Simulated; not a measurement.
# BPd3, a composed functional: a self-consistent calculation at fixed positions

Program: an electronic-structure code (development build), plane waves with its own PAW datasets. The cell is a crystal's, with a point defect. It was generated, and needn't be a real material.

## Input

Lengths are in Å, energies in eV and positions fractional. Keys for the starting density, mixing and convergence are left out.

```yaml
crystal:
  lattice:
    - [4.23925, 0.011841, -0.032334]
    - [0.011841, 4.141006, 0.058282]
    - [-0.032334, 0.058282, 4.08452]
  atoms:
    - { symbol: B, position: [0.508452, 0.516516, 0.500183] }
    - { symbol: Pd, position: [0.017405, 0.466561, 0.535928] }
    - { symbol: Pd, position: [0.491475, 0.024456, 0.530132] }
    - { symbol: Pd, position: [0.481894, 0.452017, 0.941407] }
kpoints:
  mp_grid: { grid: [4, 4, 5], shift: [0.0, 0.0, 0.0] }
magnetization:
  spin_polarized: false
scf:
  occupations: { method: tetrahedron }
  lower_state_search: "off"
hamiltonian:
  pseudopotentials: { kind: paw }
  xc:
    exchange: { pbe: { weight: 1.0, kappa: 1.001, mu: 0.2138 } }
    correlation: pbe
basis:
  ecutwfc: 420
```

## Result

- Free energy: -21068.7984 eV per cell, -5267.1996 eV per atom (its zero depends on the PAW datasets)
- Valence electrons: 57
- k-points at the start of the run: 42
- Spin: not polarised

Electrons near each atom are the smooth valence density's integral over a sphere (radii in Å: B 1.15, Pd 1.40). The spheres may overlap, only waves up to 11 Å⁻¹ are summed, and the values aren't ionic charges.

| Atom | Electrons |
|---|---|
| B 1 | 3.57 |
| Pd 2 | 17.36 |
| Pd 3 | 17.47 |
| Pd 4 | 17.61 |

Long-wave Fourier components of the smooth valence density, as its integral over the cell times exp(-iG·r), in electrons:

| h k l | d, Å | Re | Im |
|---|---|---|---|
| 1 0 0 | 4.239 | -16.2 | -3.84 |
| 0 1 0 | 4.140 | -15.2 | -9.09 |
| 0 0 1 | 4.083 | -16.3 | 10.9 |
| 1 1 0 | 2.970 | -11.1 | 4.47 |
| 1 0 -1 | 2.964 | -10.0 | 4.37 |
| 1 -1 0 | 2.953 | -9.51 | -0.84 |
| 0 1 1 | 2.949 | -6.93 | -3.61 |
| 1 0 1 | 2.918 | -8.19 | -3.19 |
| 0 1 -1 | 2.866 | -10.9 | 5.08 |
| 1 -1 -1 | 2.429 | 25.4 | -2.34 |
| 1 1 1 | 2.413 | 24.3 | 2.94 |
| 1 1 -1 | 2.391 | 26.7 | 4.30 |
| 1 -1 1 | 2.358 | 25.3 | -2.91 |
| 2 0 0 | 2.119 | 24.3 | 0.83 |

This state isn't known to be the ground state.
